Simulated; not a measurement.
# I2Na2H4F4, PBE: a self-consistent calculation at fixed positions

Program: an electronic-structure code (development build), plane waves with its own PAW datasets. The cell is a known structure type with other elements put in, then strained and with its atoms displaced. It was generated, and needn't be a real material.

## Input

Lengths are in Å, energies in eV and positions fractional. Keys for the starting density, mixing and convergence are left out.

```yaml
crystal:
  lattice:
    - [3.576922, 3.645323, 0.009292]
    - [3.309654, -3.390725, 0.098377]
    - [-0.114221, 0.090025, -7.060855]
  atoms:
    - { symbol: I, position: [0.521566, 0.444591, 0.769201] }
    - { symbol: I, position: [0.456754, 0.558964, 0.275298] }
    - { symbol: Na, position: [0.996691, 0.964633, 0.980402] }
    - { symbol: Na, position: [0.998316, 0.005088, 0.490535] }
    - { symbol: H, position: [0.694103, 0.343771, 0.940845] }
    - { symbol: H, position: [0.301093, 0.648214, 0.446031] }
    - { symbol: H, position: [0.302219, 0.749115, 0.055983] }
    - { symbol: H, position: [0.657354, 0.353982, 0.553233] }
    - { symbol: F, position: [0.251573, 0.164506, 0.748122] }
    - { symbol: F, position: [0.758838, 0.836945, 0.262777] }
    - { symbol: F, position: [0.166916, 0.211167, 0.236959] }
    - { symbol: F, position: [0.819981, 0.743061, 0.763356] }
kpoints:
  mp_grid: { grid: [4, 4, 3], shift: [0.5, 0.0, 0.5] }
magnetization:
  spin_polarized: false
scf:
  occupations: { method: fermi_dirac }
  lower_state_search: "off"
hamiltonian:
  pseudopotentials: { kind: paw }
  xc: pbe
basis:
  ecutwfc: 420
```

## Result

- Free energy: -21287.5246 eV per cell, -1773.9604 eV per atom (its zero depends on the PAW datasets)
- Energy extrapolated to zero smearing: -21287.4684 eV per cell
- Valence electrons: 84
- k-points at the start of the run: 24
- Spin: not polarised

Electrons near each atom are the smooth valence density's integral over a sphere (radii in Å: I 1.40, Na 1.40, H 0.66, F 0.96). The spheres may overlap, only waves up to 11 Å⁻¹ are summed, and the values aren't ionic charges.

| Atom | Electrons |
|---|---|
| I 1 | 15.53 |
| I 2 | 15.33 |
| Na 3 | 8.55 |
| Na 4 | 8.39 |
| H 5 | 0.72 |
| H 6 | 0.79 |
| H 7 | 0.62 |
| H 8 | 0.65 |
| F 9 | 6.79 |
| F 10 | 6.74 |
| F 11 | 6.69 |
| F 12 | 6.73 |

Long-wave Fourier components of the smooth valence density, as its integral over the cell times exp(-iG·r), in electrons:

| h k l | d, Å | Re | Im |
|---|---|---|---|
| 0 0 1 | 7.056 | -0.07 | 0.46 |
| 1 0 0 | 5.106 | -6.09 | -1.53 |
| 0 1 0 | 4.734 | -3.21 | 2.13 |
| 1 0 -1 | 4.146 | 5.61 | 1.10 |
| 1 0 1 | 4.127 | -3.55 | -0.61 |
| 0 1 -1 | 4.009 | -6.90 | 2.28 |
| 0 1 1 | 3.858 | 7.84 | -1.02 |
| 0 0 2 | 3.528 | -28.8 | 9.64 |
| 1 -1 0 | 3.510 | 52.1 | -1.43 |
| 1 1 0 | 3.434 | 19.2 | 1.10 |
| 1 -1 1 | 3.177 | 21.0 | -2.81 |
| 1 1 -1 | 3.129 | 2.46 | 2.38 |
| 1 -1 -1 | 3.109 | -21.7 | -4.41 |
| 1 1 1 | 3.049 | -4.30 | 0.29 |

This state isn't known to be the ground state.
